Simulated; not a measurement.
# In2ZnTe4, a composed functional: a self-consistent calculation at fixed positions

Program: an electronic-structure code (development build), plane waves with its own PAW datasets. The cell is strained, with displaced atoms. It was generated, and needn't be a real material.

## Input

Lengths are in Å, energies in eV and positions fractional. Keys for the starting density, mixing and convergence are left out.

```yaml
crystal:
  lattice:
    - [-0.002123, 6.220424, 0.000617]
    - [6.218904, -0.002123, -0.001109]
    - [3.109499, 3.108534, -6.218651]
  atoms:
    - { symbol: In, position: [0.511713, 0.509141, 0.998325] }
    - { symbol: In, position: [0.742579, 0.244701, 0.508125] }
    - { symbol: Zn, position: [0.023803, 0.033677, 0.977279] }
    - { symbol: Te, position: [0.386906, 0.383288, 0.733621] }
    - { symbol: Te, position: [0.598633, 0.102518, 0.270565] }
    - { symbol: Te, position: [0.872113, 0.845617, 0.751932] }
    - { symbol: Te, position: [0.116601, 0.635002, 0.241948] }
kpoints:
  mp_grid: { grid: [2, 2, 2], shift: [0, 0, 0] }
magnetization:
  spin_polarized: false
scf:
  occupations: { method: fermi_dirac }
hamiltonian:
  pseudopotentials: { kind: paw }
  xc:
    exchange: pbe
    correlation: pbe
    exx: { coeff: 0.27, omega: 0.193 }
basis:
  ecutwfc: 420
```

## Result

The hybrid ran on the mesh above. Its free energy and density were then corrected to a 3×3×3 mesh, by adding the change that a PBE run showed between the two meshes.

- Free energy: -42464.5771 eV per cell, -6066.3682 eV per atom (its zero depends on the PAW datasets)
- Valence electrons: 102
- k-points at the start of the run: 8
- Spin: not polarised

Electrons near each atom are the smooth valence density's integral over a sphere (radii in Å: In 1.40, Zn 1.40, Te 1.40). The spheres may overlap, only waves up to 11 Å⁻¹ are summed, and the values aren't ionic charges.

| Atom | Electrons |
|---|---|
| In 1 | 11.59 |
| In 2 | 11.56 |
| Zn 3 | 11.07 |
| Te 4 | 14.25 |
| Te 5 | 14.15 |
| Te 6 | 14.23 |
| Te 7 | 14.18 |

Long-wave Fourier components of the smooth valence density, as its integral over the cell times exp(-iG·r), in electrons:

| h k l | d, Å | Re | Im |
|---|---|---|---|
| 0 0 1 | 6.218 | 8.33 | 2.22 |
| 1 0 0 | 5.564 | -2.54 | 9.58 |
| 0 1 1 | 5.563 | -0.77 | 8.93 |
| 1 0 1 | 5.563 | 0.69 | -10.4 |
| 0 1 0 | 5.561 | -0.55 | -8.10 |
| 1 -1 0 | 4.399 | 9.63 | -3.68 |
| 1 1 1 | 4.396 | 9.45 | -2.99 |
| 1 -1 -1 | 3.592 | 25.8 | -43.4 |
| 1 -1 1 | 3.591 | 26.7 | 44.5 |
| 1 1 2 | 3.590 | 30.7 | -44.8 |
| 1 1 0 | 3.590 | 21.8 | 38.9 |
| 1 0 -1 | 3.450 | 5.22 | -10.5 |
| 0 1 2 | 3.450 | 1.28 | -6.18 |
| 1 0 2 | 3.449 | -1.79 | 8.96 |

This state isn't known to be the ground state.
